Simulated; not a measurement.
# Pb4As2O6Br4, r2SCAN: a self-consistent calculation at fixed positions

Program: an electronic-structure code (development build), plane waves with its own PAW datasets. The cell is a slab in vacuum. It was generated, and needn't be a real material.

## Input

Lengths are in Å, energies in eV and positions fractional. Keys for the starting density, mixing and convergence are left out.

```yaml
crystal:
  lattice:
    - [5.432567, 0.0, 0.0]
    - [-0.020775, -6.442206, 0.0]
    - [0.0, 0.0, 24.54863394]
  atoms:
    - { symbol: Pb, position: [0.224866, 0.263239, 0.48016986] }
    - { symbol: Pb, position: [0.709176, 0.654662, 0.51380485] }
    - { symbol: Pb, position: [0.239046, 0.411513, 0.62868131] }
    - { symbol: Pb, position: [0.752309, 0.458562, 0.36379811] }
    - { symbol: As, position: [0.234587, 0.746644, 0.4194335] }
    - { symbol: As, position: [0.709635, 0.181196, 0.57568958] }
    - { symbol: O, position: [0.248304, 0.747957, 0.34814344] }
    - { symbol: O, position: [0.732039, 0.157866, 0.64757149] }
    - { symbol: O, position: [0.002866, 0.575575, 0.43900546] }
    - { symbol: O, position: [0.489415, 0.332844, 0.54911661] }
    - { symbol: O, position: [0.979988, 0.352215, 0.55633926] }
    - { symbol: O, position: [0.456896, 0.567599, 0.44817791] }
    - { symbol: Br, position: [0.232338, 0.227793, 0.34625145] }
    - { symbol: Br, position: [0.69216, 0.700259, 0.65374855] }
    - { symbol: Br, position: [0.221132, 0.802839, 0.56572371] }
    - { symbol: Br, position: [0.743767, 0.073956, 0.43909941] }
kpoints:
  mp_grid: { grid: [4, 3, 1], shift: [0.5, 0.0, 0.0] }
magnetization:
  spin_polarized: false
scf:
  occupations: { method: gaussian, width: 0.0223 }
  lower_state_search: "off"
hamiltonian:
  pseudopotentials: { kind: paw }
  xc: r2scan
efield:
  axis: 3
  dipole_correction: true
basis:
  ecutwfc: 500
```

## Result

- Free energy: -71994.4804 eV per cell, -4499.6550 eV per atom (its zero depends on the PAW datasets)
- Energy extrapolated to zero smearing: -71994.4795 eV per cell
- Valence electrons: 150
- k-points at the start of the run: 6
- Spin: not polarised

Electrons near each atom are the smooth valence density's integral over a sphere (radii in Å: Pb 1.40, As 1.40, O 0.95, Br 1.40). The spheres may overlap, only waves up to 11 Å⁻¹ are summed, and the values aren't ionic charges.

| Atom | Electrons |
|---|---|
| Pb 1 | 11.89 |
| Pb 2 | 11.89 |
| Pb 3 | 11.79 |
| Pb 4 | 11.72 |
| As 5 | 15.34 |
| As 6 | 15.33 |
| O 7 | 5.57 |
| O 8 | 5.54 |
| O 9 | 5.78 |
| O 10 | 5.86 |
| O 11 | 5.70 |
| O 12 | 5.76 |
| Br 13 | 6.03 |
| Br 14 | 5.98 |
| Br 15 | 6.10 |
| Br 16 | 6.10 |

Long-wave Fourier components of the smooth valence density, as its integral over the cell times exp(-iG·r), in electrons:

| h k l | d, Å | Re | Im |
|---|---|---|---|
| 0 0 1 | 24.549 | -122 | -1.51 |
| 0 0 2 | 12.274 | 58.8 | 1.41 |
| 0 0 3 | 8.183 | 0.15 | 0.16 |
| 0 1 0 | 6.442 | -30.7 | -10.8 |
| 0 1 1 | 6.231 | 37.1 | 12.8 |
| 0 1 -1 | 6.231 | 11.9 | 4.28 |
| 0 0 4 | 6.137 | -25.1 | -1.45 |
| 0 1 2 | 5.704 | -32.6 | -9.72 |
| 0 1 -2 | 5.704 | 11.8 | 2.91 |
| 1 0 0 | 5.433 | -3.05 | -2.19 |
| 1 0 1 | 5.304 | -9.66 | -2.51 |
| 1 0 -1 | 5.304 | 14.8 | 6.23 |
| 0 1 3 | 5.062 | 23.2 | 3.96 |
| 0 1 -3 | 5.062 | -27.5 | -6.64 |

This state isn't known to be the ground state.
